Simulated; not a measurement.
# Sb4Re8, PBE: a self-consistent calculation at fixed positions

Program: an electronic-structure code (development build), plane waves with its own PAW datasets. The cell is a known structure type with other elements put in, then strained and with its atoms displaced. It was generated, and needn't be a real material.

## Input

Lengths are in Å, energies in eV and positions fractional. Keys for the starting density, mixing and convergence are left out.

```yaml
crystal:
  lattice:
    - [10.641368, -0.166373, 0.050283]
    - [-0.091804, 5.869525, 0.036439]
    - [0.014719, 0.019331, 3.274101]
  atoms:
    - { symbol: Sb, position: [0.114305, 0.393195, 0.268461] }
    - { symbol: Sb, position: [0.886214, 0.608896, 0.740739] }
    - { symbol: Sb, position: [0.614216, 0.100294, 0.74409] }
    - { symbol: Sb, position: [0.388672, 0.897016, 0.242913] }
    - { symbol: Re, position: [0.061224, 0.827835, 0.239083] }
    - { symbol: Re, position: [0.937018, 0.168735, 0.742522] }
    - { symbol: Re, position: [0.566203, 0.676802, 0.76009] }
    - { symbol: Re, position: [0.428951, 0.32197, 0.234857] }
    - { symbol: Re, position: [0.715664, 0.359972, 0.247699] }
    - { symbol: Re, position: [0.282734, 0.642591, 0.740424] }
    - { symbol: Re, position: [0.221728, 0.155705, 0.749593] }
    - { symbol: Re, position: [0.787403, 0.852485, 0.261367] }
kpoints:
  mp_grid: { grid: [2, 3, 6], shift: [0.0, 0.5, 0.5] }
magnetization:
  spin_polarized: false
scf:
  occupations: { method: fermi_dirac }
  lower_state_search: "off"
hamiltonian:
  pseudopotentials: { kind: paw }
  xc: pbe
basis:
  ecutwfc: 420
```

## Result

- Free energy: -112873.2065 eV per cell, -9406.1005 eV per atom (its zero depends on the PAW datasets)
- Energy extrapolated to zero smearing: -112873.1013 eV per cell
- Valence electrons: 180
- k-points at the start of the run: 18
- Spin: not polarised

Electrons near each atom are the smooth valence density's integral over a sphere (radii in Å: Sb 1.40, Re 1.40). The spheres may overlap, only waves up to 11 Å⁻¹ are summed, and the values aren't ionic charges.

| Atom | Electrons |
|---|---|
| Sb 1 | 13.76 |
| Sb 2 | 13.80 |
| Sb 3 | 13.74 |
| Sb 4 | 13.77 |
| Re 5 | 13.55 |
| Re 6 | 13.54 |
| Re 7 | 13.56 |
| Re 8 | 13.58 |
| Re 9 | 13.82 |
| Re 10 | 13.84 |
| Re 11 | 13.85 |
| Re 12 | 13.88 |

Long-wave Fourier components of the smooth valence density, as its integral over the cell times exp(-iG·r), in electrons:

| h k l | d, Å | Re | Im |
|---|---|---|---|
| 1 0 0 | 10.637 | 0.20 | -0.29 |
| 0 1 0 | 5.867 | 0.28 | 0.15 |
| 2 0 0 | 5.319 | -4.24 | 1.66 |
| 1 -1 0 | 5.207 | -0.22 | 0.34 |
| 1 1 0 | 5.071 | -5.26 | 1.34 |
| 2 -1 0 | 4.003 | 14.9 | -0.44 |
| 2 1 0 | 3.880 | -9.82 | 2.47 |
| 3 0 0 | 3.546 | 2.13 | 0.80 |
| 0 0 1 | 3.274 | -1.06 | 0.09 |
| 1 0 1 | 3.137 | -6.29 | -0.99 |
| 1 0 -1 | 3.121 | 1.48 | -0.21 |
| 3 -1 0 | 3.078 | 9.17 | 1.85 |
| 3 1 0 | 2.993 | 7.74 | -1.17 |
| 0 2 0 | 2.933 | -18.5 | 0.10 |

This state isn't known to be the ground state.
